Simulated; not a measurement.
# Au10Eu2, PBE: a self-consistent calculation at fixed positions

Program: an electronic-structure code (development build), plane waves with its own PAW datasets. The cell is strained, with displaced atoms. It was generated, and needn't be a real material.

## Input

Lengths are in Å, energies in eV and positions fractional. Keys for the starting density, mixing and convergence are left out.

```yaml
crystal:
  lattice:
    - [5.720187, -0.142212, 0.017017]
    - [-2.96929, 5.001115, 4.507995]
    - [2.997215, -5.08059, 4.608898]
  atoms:
    - { symbol: Au, position: [0.353182, 0.824061, 0.145631] }
    - { symbol: Au, position: [0.277734, 0.313417, 0.675366] }
    - { symbol: Au, position: [0.619056, 0.620312, 0.330554] }
    - { symbol: Au, position: [0.674048, 0.14807, 0.808057] }
    - { symbol: Eu, position: [0.998177, 0.99746, 0.985977] }
    - { symbol: Eu, position: [0.981084, 0.472204, 0.481754] }
    - { symbol: Au, position: [0.5036, 0.229078, 0.244686] }
    - { symbol: Au, position: [0.496041, 0.780633, 0.779279] }
    - { symbol: Au, position: [0.511305, 0.506823, 0.00213] }
    - { symbol: Au, position: [0.533212, 0.018273, 0.522135] }
    - { symbol: Au, position: [0.967356, 0.528108, 0.99187] }
    - { symbol: Au, position: [0.964162, 0.001251, 0.493122] }
kpoints:
  mp_grid: { grid: [4, 3, 3], shift: [0.5, 0.5, 0.5] }
magnetization:
  spin_polarized: false
scf:
  occupations: { method: fermi_dirac }
  lower_state_search: "off"
hamiltonian:
  pseudopotentials: { kind: paw }
  xc: pbe
basis:
  ecutwfc: 420
```

## Result

- Free energy: -149014.6870 eV per cell, -12417.8906 eV per atom (its zero depends on the PAW datasets)
- Energy extrapolated to zero smearing: -149013.6976 eV per cell
- Valence electrons: 224
- k-points at the start of the run: 18
- Spin: not polarised

Electrons near each atom are the smooth valence density's integral over a sphere (radii in Å: Au 1.40, Eu 1.40). The spheres may overlap, only waves up to 11 Å⁻¹ are summed, and the values aren't ionic charges.

| Atom | Electrons |
|---|---|
| Au 1 | 17.96 |
| Au 2 | 17.82 |
| Au 3 | 17.92 |
| Au 4 | 18.18 |
| Eu 5 | 14.63 |
| Eu 6 | 14.62 |
| Au 7 | 17.86 |
| Au 8 | 18.07 |
| Au 9 | 17.94 |
| Au 10 | 18.06 |
| Au 11 | 17.96 |
| Au 12 | 18.04 |

Long-wave Fourier components of the smooth valence density, as the integral over the cell of the density times exp(-iG·r), in electrons:

| h k l | d, Å | Re | Im |
|---|---|---|---|
| 0 0 1 | 6.772 | 4.43 | 4.33 |
| 0 1 0 | 6.659 | 4.70 | -3.32 |
| 1 -1 1 | 5.063 | -36.3 | -13.3 |
| 0 1 -1 | 4.965 | -34.2 | 3.40 |
| 1 0 1 | 4.854 | -4.49 | 1.85 |
| 1 0 0 | 4.850 | -36.3 | 9.32 |
| 1 -1 0 | 4.830 | -4.88 | 8.26 |
| 0 1 1 | 4.558 | -5.21 | 26.9 |
| 1 -1 2 | 3.563 | 2.54 | 2.93 |
| 1 -2 1 | 3.520 | -4.67 | 3.98 |
| 1 0 2 | 3.410 | 23.4 | 11.4 |
| 1 0 -1 | 3.406 | -4.85 | -9.30 |
| 0 0 2 | 3.386 | 19.5 | 3.33 |
| 1 1 0 | 3.385 | -1.45 | -3.46 |

This state isn't known to be the ground state. Spin polarisation was switched off, and a magnetic state may lie much lower.
